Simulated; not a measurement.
# LuAg2O4, a composed functional: a self-consistent calculation at fixed positions

Program: an electronic-structure code (development build), plane waves with its own PAW datasets. The cell is a known structure type with other elements put in, then strained and with its atoms displaced. It was generated, and needn't be a real material.

## Input

Lengths are in Å, energies in eV and positions fractional. Keys for the starting density, mixing and convergence are left out.

```yaml
crystal:
  lattice:
    - [3.777793, 0.010879, 0.021306]
    - [-1.879474, 3.273357, -0.022242]
    - [0.045901, -2.218634, 9.258942]
  atoms:
    - { symbol: Lu, position: [0.975163, 0.922192, 0.98861] }
    - { symbol: Ag, position: [0.18534, 0.463628, 0.639992] }
    - { symbol: Ag, position: [0.841432, 0.631691, 0.337307] }
    - { symbol: O, position: [0.184741, 0.276859, 0.386706] }
    - { symbol: O, position: [0.909422, 0.746116, 0.642089] }
    - { symbol: O, position: [0.361999, 0.644266, 0.882796] }
    - { symbol: O, position: [0.754699, 0.405427, 0.126603] }
kpoints:
  mp_grid: { grid: [4, 4, 1], shift: [0, 0, 0] }
magnetization:
  spin_polarized: false
scf:
  occupations: { method: gaussian, width: 0.0292 }
hamiltonian:
  pseudopotentials: { kind: paw }
  xc:
    exchange: pbe
    correlation: pbe
    exx: [{ coeff: 0.221, omega: 0.586 }, { coeff: 0.072 }]
basis:
  ecutwfc: 420
```

## Result

The hybrid ran on the mesh above. Its free energy and density were then corrected to a 6×6×2 mesh, by adding the change that a PBE run showed between the two meshes.

- Free energy: -32181.2625 eV per cell, -4597.3232 eV per atom (its zero depends on the PAW datasets)
- Valence electrons: 87
- k-points at the start of the run: 10
- Spin: not polarised

Electrons near each atom are the smooth valence density's integral over a sphere (radii in Å: Lu 1.40, Ag 1.40, O 0.95). The spheres may overlap, only waves up to 11 Å⁻¹ are summed, and the values aren't ionic charges.

| Atom | Electrons |
|---|---|
| Lu 1 | 22.72 |
| Ag 2 | 18.20 |
| Ag 3 | 18.13 |
| O 4 | 5.47 |
| O 5 | 5.59 |
| O 6 | 5.64 |
| O 7 | 5.63 |

Long-wave Fourier components of the smooth valence density, as its integral over the cell times exp(-iG·r), in electrons:

| h k l | d, Å | Re | Im |
|---|---|---|---|
| 0 0 1 | 9.251 | 3.03 | 0.66 |
| 0 0 2 | 4.625 | 10.4 | 1.60 |
| 1 0 0 | 3.261 | 33.0 | 1.14 |
| 0 1 -1 | 3.259 | 25.4 | 6.52 |
| 1 -1 0 | 3.238 | 20.4 | -6.24 |
| 1 0 -1 | 3.189 | -15.0 | 8.06 |
| 1 -1 1 | 3.188 | -12.0 | -8.68 |
| 0 1 0 | 3.186 | -13.6 | 16.2 |
| 0 0 3 | 3.083 | 41.4 | 7.63 |
| 1 0 1 | 2.974 | 23.0 | 5.52 |
| 0 1 -2 | 2.973 | 30.3 | -3.80 |
| 1 -1 -1 | 2.939 | 29.3 | -3.25 |
| 1 -1 2 | 2.831 | 23.6 | 9.32 |
| 1 0 -2 | 2.817 | 17.9 | -0.17 |

This state isn't known to be the ground state.
